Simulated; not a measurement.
# LaRbO2, r2SCAN: a self-consistent calculation at fixed positions

Program: an electronic-structure code (development build), plane waves with its own PAW datasets. The cell is strained, with displaced atoms. It was generated, and needn't be a real material.

## Input

Lengths are in Å, energies in eV and positions fractional. Keys for the starting density, mixing and convergence are left out.

```yaml
crystal:
  lattice:
    - [3.703122, 0.027988, 0.091465]
    - [-1.827323, 3.185441, 0.004565]
    - [0.143988, -2.031263, 6.52675]
  atoms:
    - { symbol: La, position: [0.491287, 0.001634, 0.501919] }
    - { symbol: Rb, position: [0.027344, 0.98845, 0.981707] }
    - { symbol: O, position: [0.239551, 0.40685, 0.653946] }
    - { symbol: O, position: [0.755309, 0.537122, 0.341444] }
kpoints:
  mp_grid: { grid: [6, 6, 3], shift: [0.5, 0.5, 0.5] }
magnetization:
  spin_polarized: false
scf:
  occupations: { method: fermi_dirac, width: 0.0121 }
  lower_state_search: "off"
hamiltonian:
  pseudopotentials: { kind: paw }
  xc: r2scan
basis:
  ecutwfc: 500
```

## Result

- Free energy: -10685.2663 eV per cell, -2671.3166 eV per atom (its zero depends on the PAW datasets)
- Energy extrapolated to zero smearing: -10685.2663 eV per cell
- Valence electrons: 32
- k-points at the start of the run: 54
- Spin: not polarised

Electrons near each atom are the smooth valence density's integral over a sphere (radii in Å: La 1.40, Rb 1.40, O 0.95). The spheres may overlap, only waves up to 11 Å⁻¹ are summed, and the values aren't ionic charges.

| Atom | Electrons |
|---|---|
| La 1 | 8.48 |
| Rb 2 | 7.49 |
| O 3 | 5.74 |
| O 4 | 5.69 |

Long-wave Fourier components of the smooth valence density, as the integral over the cell of the density times exp(-iG·r), in electrons:

| h k l | d, Å | Re | Im |
|---|---|---|---|
| 0 0 1 | 6.552 | -7.88 | 0.82 |
| 0 0 2 | 3.276 | 5.35 | 0.81 |
| 1 0 0 | 3.209 | 0.43 | -1.02 |
| 0 1 -1 | 3.141 | 1.71 | 0.07 |
| 1 -1 0 | 3.129 | 3.24 | -1.87 |
| 0 1 0 | 3.069 | 0.02 | -1.24 |
| 1 -1 1 | 3.052 | -0.60 | 0.99 |
| 1 0 -1 | 3.010 | 0.15 | -0.92 |
| 1 0 1 | 2.769 | 14.4 | 0.14 |
| 0 1 -2 | 2.644 | 12.7 | 0.41 |
| 1 -1 -1 | 2.640 | 11.4 | -1.85 |
| 0 1 1 | 2.519 | 6.77 | 1.92 |
| 1 -1 2 | 2.507 | 5.98 | -0.92 |
| 1 0 -2 | 2.424 | 6.98 | -1.45 |

This state isn't known to be the ground state.
